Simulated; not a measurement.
# SbS4Na3, r2SCAN: a self-consistent calculation at fixed positions

Program: an electronic-structure code (development build), plane waves with its own PAW datasets. The cell is a known structure type with other elements put in, then strained and with its atoms displaced. It was generated, and needn't be a real material.

## Input

Lengths are in Å, energies in eV and positions fractional. Keys for the starting density, mixing and convergence are left out.

```yaml
crystal:
  lattice:
    - [-3.816722, 3.874327, 3.847547]
    - [3.656266, -3.738854, 3.551618]
    - [3.762591, 3.684724, -3.712074]
  atoms:
    - { symbol: Sb, position: [0.000886, 0.968905, 0.024157] }
    - { symbol: S, position: [0.405513, 0.4134, 0.360642] }
    - { symbol: S, position: [0.638408, 0.001226, 0.015204] }
    - { symbol: S, position: [0.989288, 0.019923, 0.640546] }
    - { symbol: S, position: [0.998354, 0.629998, 0.964439] }
    - { symbol: Na, position: [0.958293, 0.446658, 0.462158] }
    - { symbol: Na, position: [0.512917, 0.007704, 0.498312] }
    - { symbol: Na, position: [0.437572, 0.435195, 0.959203] }
kpoints:
  mp_grid: { grid: [4, 4, 4], shift: [0.5, 0.0, 0.0] }
magnetization:
  spin_polarized: false
scf:
  occupations: { method: fermi_dirac }
  lower_state_search: "off"
hamiltonian:
  pseudopotentials: { kind: paw }
  xc: r2scan
basis:
  ecutwfc: 500
```

## Result

- Free energy: -14593.7500 eV per cell, -1824.2187 eV per atom (its zero depends on the PAW datasets)
- Energy extrapolated to zero smearing: -14593.7500 eV per cell
- Valence electrons: 66
- k-points at the start of the run: 32
- Spin: not polarised

Electrons near each atom are the smooth valence density's integral over a sphere (radii in Å: Sb 1.40, S 1.32, Na 1.40). The spheres may overlap, only waves up to 11 Å⁻¹ are summed, and the values aren't ionic charges.

| Atom | Electrons |
|---|---|
| Sb 1 | 13.34 |
| S 2 | 5.19 |
| S 3 | 5.24 |
| S 4 | 5.24 |
| S 5 | 5.61 |
| Na 6 | 8.19 |
| Na 7 | 8.14 |
| Na 8 | 8.25 |

Long-wave Fourier components of the smooth valence density, as the integral over the cell of the density times exp(-iG·r), in electrons:

| h k l | d, Å | Re | Im |
|---|---|---|---|
| 1 0 0 | 5.380 | 7.11 | 0.95 |
| 1 0 -1 | 5.350 | 7.15 | -3.16 |
| 1 -1 0 | 5.327 | 7.24 | -0.36 |
| 0 0 1 | 5.256 | 7.29 | -1.15 |
| 0 1 -1 | 5.191 | 6.89 | 3.73 |
| 0 1 0 | 5.125 | 7.11 | -3.42 |
| 1 -1 1 | 3.777 | 22.0 | -1.48 |
| 1 -1 -1 | 3.707 | 21.4 | -5.05 |
| 1 1 -1 | 3.695 | 19.2 | 10.6 |
| 2 -1 0 | 3.139 | 0.69 | -12.6 |
| 2 0 -1 | 3.119 | 0.00 | -2.84 |
| 2 -1 -1 | 3.112 | 1.32 | -8.61 |
| 1 0 1 | 3.064 | 3.85 | -1.46 |
| 1 0 -2 | 3.047 | 0.34 | 8.40 |

This state isn't known to be the ground state.
